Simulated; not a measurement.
# Ti4Se8Al, r2SCAN: a self-consistent calculation at fixed positions

Program: an electronic-structure code (development build), plane waves with its own PAW datasets. The cell is a known structure type with other elements put in, at an estimated volume. It was generated, and needn't be a real material.

## Input

Lengths are in Å, energies in eV and positions fractional. Keys for the starting density, mixing and convergence are left out.

```yaml
crystal:
  lattice:
    - [7.118864, 0.0, 0.0]
    - [3.519109, 6.188215, 0.0]
    - [3.519109, 2.047105, 5.839817]
  atoms:
    - { symbol: Ti, position: [0.399, 0.399, 0.399] }
    - { symbol: Se, position: [0.636, 0.636, 0.636] }
    - { symbol: Se, position: [0.64, 0.64, 0.097] }
    - { symbol: Se, position: [0.097, 0.64, 0.64] }
    - { symbol: Se, position: [0.64, 0.097, 0.64] }
    - { symbol: Al, position: [0.0, 0.0, 0.0] }
    - { symbol: Se, position: [0.144, 0.144, 0.606] }
    - { symbol: Se, position: [0.606, 0.144, 0.144] }
    - { symbol: Se, position: [0.144, 0.606, 0.144] }
    - { symbol: Se, position: [0.136, 0.136, 0.136] }
    - { symbol: Ti, position: [0.399, 0.399, 0.814] }
    - { symbol: Ti, position: [0.814, 0.399, 0.399] }
    - { symbol: Ti, position: [0.399, 0.814, 0.399] }
kpoints:
  mp_grid: { grid: [3, 3, 3], shift: [0.5, 0.5, 0.5] }
magnetization:
  spin_polarized: false
scf:
  occupations: { method: fermi_dirac, width: 0.0143 }
  lower_state_search: "off"
hamiltonian:
  pseudopotentials: { kind: paw }
  xc: r2scan
basis:
  ecutwfc: 500
```

## Result

- Free energy: -54398.3985 eV per cell, -4184.4922 eV per atom (its zero depends on the PAW datasets)
- Energy extrapolated to zero smearing: -54398.3950 eV per cell
- Valence electrons: 179
- k-points at the start of the run: 6
- Spin: not polarised

Electrons near each atom are the smooth valence density's integral over a sphere (radii in Å: Ti 1.40, Se 1.40, Al 1.40). The spheres may overlap, only waves up to 11 Å⁻¹ are summed, and the values aren't ionic charges.

| Atom | Electrons |
|---|---|
| Ti 1 | 11.15 |
| Se 2 | 15.30 |
| Se 3 | 15.25 |
| Se 4 | 15.25 |
| Se 5 | 15.25 |
| Al 6 | 2.49 |
| Se 7 | 15.27 |
| Se 8 | 15.27 |
| Se 9 | 15.27 |
| Se 10 | 15.26 |
| Ti 11 | 11.06 |
| Ti 12 | 11.06 |
| Ti 13 | 11.06 |

Long-wave Fourier components of the smooth valence density, as its integral over the cell times exp(-iG·r), in electrons:

| h k l | d, Å | Re | Im |
|---|---|---|---|
| 1 0 0 | 5.840 | -18.9 | -8.56 |
| 0 0 1 | 5.840 | -18.9 | -8.56 |
| 0 1 0 | 5.840 | -18.9 | -8.56 |
| 1 1 1 | 5.796 | -15.2 | 6.67 |
| 1 1 0 | 5.048 | 0.12 | 0.42 |
| 0 1 1 | 5.048 | 0.12 | 0.42 |
| 1 0 1 | 5.048 | 0.12 | 0.42 |
| 1 -1 0 | 3.579 | 4.68 | 0.00 |
| 1 0 -1 | 3.579 | 4.68 | 0.00 |
| 0 1 -1 | 3.579 | 4.68 | 0.00 |
| 1 2 1 | 3.559 | 3.36 | -3.82 |
| 2 1 1 | 3.559 | 3.36 | -3.82 |
| 1 1 2 | 3.559 | 3.36 | -3.82 |
| 1 1 -1 | 3.052 | 8.13 | 10.9 |

This state isn't known to be the ground state.
